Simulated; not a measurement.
# Te6Cr2Bi2, revPBE: a self-consistent calculation at fixed positions

Program: an electronic-structure code (development build), plane waves with its own PAW datasets. The cell is a known structure type with other elements put in, at an estimated volume. It was generated, and needn't be a real material.

## Input

Lengths are in Å, energies in eV and positions fractional. Keys for the starting density, mixing and convergence are left out.

```yaml
crystal:
  lattice:
    - [7.012564, 0.0, 0.0]
    - [-3.506282, 6.073061, 0.0]
    - [-3.506282, 2.024354, 7.018362]
  atoms:
    - { symbol: Te, position: [0.9112, 0.7188, 0.7446] }
    - { symbol: Te, position: [0.2812, 0.4478, 0.7446] }
    - { symbol: Te, position: [0.5522, 0.0888, 0.7446] }
    - { symbol: Te, position: [0.0888, 0.2812, 0.2554] }
    - { symbol: Te, position: [0.7188, 0.5522, 0.2554] }
    - { symbol: Te, position: [0.4478, 0.9112, 0.2554] }
    - { symbol: Cr, position: [0.3302, 0.6698, 0.9906] }
    - { symbol: Cr, position: [0.6698, 0.3302, 0.0094] }
    - { symbol: Bi, position: [0.059, 0.941, 0.177] }
    - { symbol: Bi, position: [0.941, 0.059, 0.823] }
kpoints:
  mp_grid: { grid: [3, 3, 3], shift: [0.0, 0.0, 0.0] }
magnetization:
  spin_polarized: false
scf:
  occupations: { method: fermi_dirac }
  lower_state_search: "off"
hamiltonian:
  pseudopotentials: { kind: paw }
  xc: revpbe
basis:
  ecutwfc: 420
```

## Result

- Free energy: -73487.9166 eV per cell, -7348.7917 eV per atom (its zero depends on the PAW datasets)
- Energy extrapolated to zero smearing: -73487.6403 eV per cell
- Valence electrons: 154
- k-points at the start of the run: 6
- Spin: not polarised

Electrons near each atom are the smooth valence density's integral over a sphere (radii in Å: Te 1.40, Cr 1.40, Bi 1.40). The spheres may overlap, only waves up to 11 Å⁻¹ are summed, and the values aren't ionic charges.

| Atom | Electrons |
|---|---|
| Te 1 | 14.15 |
| Te 2 | 14.15 |
| Te 3 | 14.15 |
| Te 4 | 14.15 |
| Te 5 | 14.15 |
| Te 6 | 14.15 |
| Cr 7 | 12.98 |
| Cr 8 | 12.98 |
| Bi 9 | 13.32 |
| Bi 10 | 13.32 |

Long-wave Fourier components of the smooth valence density, as its integral over the cell times exp(-iG·r), in electrons:

| h k l | d, Å | Re | Im |
|---|---|---|---|
| 0 0 1 | 7.018 | 34.3 | 0.00 |
| 0 1 0 | 5.835 | 2.88 | 0.00 |
| 1 0 0 | 5.835 | 2.88 | 0.00 |
| 1 -1 -1 | 5.835 | 2.88 | 0.00 |
| 0 1 1 | 5.261 | 1.32 | 0.00 |
| 1 0 -1 | 5.261 | 1.32 | 0.00 |
| 1 -1 0 | 5.261 | 1.32 | 0.00 |
| 0 1 -1 | 3.978 | -4.36 | 0.00 |
| 1 0 1 | 3.978 | -4.36 | 0.00 |
| 1 -1 -2 | 3.978 | -4.36 | 0.00 |
| 0 0 2 | 3.509 | -54.0 | 0.00 |
| 2 -1 -1 | 3.506 | 8.02 | 0.00 |
| 1 1 0 | 3.506 | 8.02 | 0.00 |
| 1 -2 -1 | 3.506 | 8.02 | 0.00 |

This state isn't known to be the ground state.
